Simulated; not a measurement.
# Bi8Se7STe4, LDA: a self-consistent calculation at fixed positions

Program: an electronic-structure code (development build), plane waves with its own PAW datasets. The cell is a crystal's, with a point defect. It was generated, and needn't be a real material.

## Input

Lengths are in Å, energies in eV and positions fractional. Keys for the starting density, mixing and convergence are left out.

```yaml
crystal:
  lattice:
    - [6.276222, 3.635307, 0.020332]
    - [-4.255148, 7.39359, -0.001616]
    - [2.116616, 1.223772, 9.696572]
  atoms:
    - { symbol: Bi, position: [0.097826, 0.266788, 0.199899] }
    - { symbol: Bi, position: [0.105032, 0.761645, 0.195058] }
    - { symbol: Bi, position: [0.555384, 0.007227, 0.202365] }
    - { symbol: Bi, position: [0.641959, 0.519271, 0.206954] }
    - { symbol: Bi, position: [0.391687, 0.982146, 0.802332] }
    - { symbol: Bi, position: [0.42604, 0.493922, 0.818846] }
    - { symbol: Bi, position: [0.896635, 0.253316, 0.814693] }
    - { symbol: Bi, position: [0.89367, 0.764464, 0.780396] }
    - { symbol: Se, position: [0.267684, 0.251661, 0.63835] }
    - { symbol: Se, position: [0.291032, 0.737055, 0.661792] }
    - { symbol: Se, position: [0.803473, 0.006895, 0.63234] }
    - { symbol: Se, position: [0.806097, 0.492406, 0.617819] }
    - { symbol: S, position: [0.214498, 0.007507, 0.367711] }
    - { symbol: Se, position: [0.230946, 0.498257, 0.370095] }
    - { symbol: Se, position: [0.720704, 0.258038, 0.376326] }
    - { symbol: Se, position: [0.685955, 0.761874, 0.386876] }
    - { symbol: Te, position: [0.976334, 0.012417, 0.043953] }
    - { symbol: Te, position: [0.020646, 0.491336, 0.988436] }
    - { symbol: Te, position: [0.506272, 0.270926, 0.00559] }
    - { symbol: Te, position: [0.494573, 0.732533, 0.009495] }
kpoints:
  mp_grid: { grid: [3, 2, 2], shift: [0.5, 0.0, 0.5] }
magnetization:
  spin_polarized: false
scf:
  occupations: { method: gaussian, width: 0.0396 }
  lower_state_search: "off"
hamiltonian:
  pseudopotentials: { kind: paw }
  xc: lda
basis:
  ecutwfc: 420
```

## Result

- Free energy: -162550.7092 eV per cell, -8127.5355 eV per atom (its zero depends on the PAW datasets)
- Energy extrapolated to zero smearing: -162550.7092 eV per cell
- Valence electrons: 302
- k-points at the start of the run: 6
- Spin: not polarised

Electrons near each atom are the smooth valence density's integral over a sphere (radii in Å: Bi 1.40, Se 1.40, S 1.32, Te 1.40). The spheres may overlap, only waves up to 11 Å⁻¹ are summed, and the values aren't ionic charges.

| Atom | Electrons |
|---|---|
| Bi 1 | 12.74 |
| Bi 2 | 12.69 |
| Bi 3 | 12.73 |
| Bi 4 | 12.72 |
| Bi 5 | 12.69 |
| Bi 6 | 12.79 |
| Bi 7 | 12.74 |
| Bi 8 | 12.71 |
| Se 9 | 14.78 |
| Se 10 | 14.90 |
| Se 11 | 14.83 |
| Se 12 | 14.75 |
| S 13 | 5.09 |
| Se 14 | 14.78 |
| Se 15 | 14.79 |
| Se 16 | 14.77 |
| Te 17 | 14.19 |
| Te 18 | 14.22 |
| Te 19 | 14.25 |
| Te 20 | 14.21 |

Long-wave Fourier components of the smooth valence density, as its integral over the cell times exp(-iG·r), in electrons:

| h k l | d, Å | Re | Im |
|---|---|---|---|
| 0 0 1 | 9.690 | 18.2 | 5.11 |
| 0 1 0 | 8.531 | -13.8 | -1.84 |
| 1 0 0 | 7.028 | -1.93 | 8.47 |
| 1 0 1 | 6.504 | 4.77 | -7.01 |
| 0 1 -1 | 6.404 | 5.21 | -4.82 |
| 0 1 1 | 6.402 | 1.26 | 2.36 |
| 1 1 0 | 5.432 | 2.66 | -0.53 |
| 1 -1 0 | 5.417 | -1.96 | 16.8 |
| 1 1 1 | 5.178 | 9.22 | -1.59 |
| 1 -1 1 | 5.167 | 2.99 | -3.49 |
| 1 0 -1 | 5.119 | -7.58 | -14.1 |
| 0 0 2 | 4.845 | -29.8 | -12.9 |
| 1 0 2 | 4.549 | -8.89 | -7.49 |
| 1 1 -1 | 4.394 | 5.43 | -6.97 |

This state isn't known to be the ground state.
